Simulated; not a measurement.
# Hg4Br4Se4Cu4, PBE: a self-consistent calculation at fixed positions

Program: an electronic-structure code (development build), plane waves with its own PAW datasets. The cell is a known structure type with other elements put in, then strained and with its atoms displaced. It was generated, and needn't be a real material.

## Input

Lengths are in Å, energies in eV and positions fractional. Keys for the starting density, mixing and convergence are left out.

```yaml
crystal:
  lattice:
    - [10.296177, -0.179028, 0.069831]
    - [-0.164268, 9.198169, -0.357228]
    - [0.02887, -0.160959, 4.260157]
  atoms:
    - { symbol: Hg, position: [0.256154, 0.229992, 0.504507] }
    - { symbol: Hg, position: [0.752426, 0.797274, 0.478124] }
    - { symbol: Br, position: [0.268459, 0.00878, 0.053732] }
    - { symbol: Br, position: [0.742566, 0.986996, 0.989975] }
    - { symbol: Hg, position: [0.470567, 0.526876, 0.490278] }
    - { symbol: Hg, position: [0.994435, 0.492301, 0.457489] }
    - { symbol: Se, position: [0.488326, 0.248978, 0.490157] }
    - { symbol: Se, position: [0.518538, 0.769888, 0.520701] }
    - { symbol: Se, position: [0.977932, 0.758561, 0.480522] }
    - { symbol: Se, position: [0.046981, 0.227619, 0.463164] }
    - { symbol: Br, position: [0.234583, 0.52589, 0.010428] }
    - { symbol: Br, position: [0.763492, 0.456402, 0.07969] }
    - { symbol: Cu, position: [0.589254, 0.220456, 0.093943] }
    - { symbol: Cu, position: [0.408438, 0.800161, 0.978852] }
    - { symbol: Cu, position: [0.063928, 0.784049, 0.005648] }
    - { symbol: Cu, position: [0.923084, 0.19506, 0.031083] }
kpoints:
  mp_grid: { grid: [2, 2, 4], shift: [0.5, 0.5, 0.5] }
magnetization:
  spin_polarized: false
scf:
  occupations: { method: fermi_dirac }
  lower_state_search: "off"
hamiltonian:
  pseudopotentials: { kind: paw }
  xc: pbe
basis:
  ecutwfc: 420
```

## Result

- Free energy: -114763.3793 eV per cell, -7172.7112 eV per atom (its zero depends on the PAW datasets)
- Energy extrapolated to zero smearing: -114763.3791 eV per cell
- Valence electrons: 248
- k-points at the start of the run: 8
- Spin: not polarised

Electrons near each atom are the smooth valence density's integral over a sphere (radii in Å: Hg 1.40, Br 1.40, Se 1.40, Cu 1.40). The spheres may overlap, only waves up to 11 Å⁻¹ are summed, and the values aren't ionic charges.

| Atom | Electrons |
|---|---|
| Hg 1 | 18.95 |
| Hg 2 | 18.76 |
| Br 3 | 6.11 |
| Br 4 | 6.13 |
| Hg 5 | 18.71 |
| Hg 6 | 18.62 |
| Se 7 | 15.57 |
| Se 8 | 15.46 |
| Se 9 | 15.38 |
| Se 10 | 15.54 |
| Br 11 | 6.04 |
| Br 12 | 6.03 |
| Cu 13 | 18.77 |
| Cu 14 | 18.48 |
| Cu 15 | 18.46 |
| Cu 16 | 18.34 |

Long-wave Fourier components of the smooth valence density, as its integral over the cell times exp(-iG·r), in electrons:

| h k l | d, Å | Re | Im |
|---|---|---|---|
| 1 0 0 | 10.291 | 1.54 | -3.38 |
| 0 1 0 | 9.174 | -5.16 | 1.11 |
| 1 -1 0 | 6.968 | 8.22 | 5.87 |
| 1 1 0 | 6.734 | -8.71 | 5.14 |
| 2 0 0 | 5.145 | 66.3 | 6.52 |
| 0 2 0 | 4.587 | -88.9 | 3.43 |
| 2 -1 0 | 4.555 | -14.0 | -8.69 |
| 2 1 0 | 4.423 | -34.1 | 3.02 |
| 0 0 1 | 4.250 | -32.8 | -24.8 |
| 1 -2 0 | 4.244 | 5.50 | 4.16 |
| 1 2 0 | 4.137 | -2.68 | -4.35 |
| 0 1 -1 | 3.974 | 50.9 | -1.50 |
| 1 0 1 | 3.945 | 14.4 | -2.92 |
| 1 0 -1 | 3.913 | -3.24 | 8.55 |

This state isn't known to be the ground state.
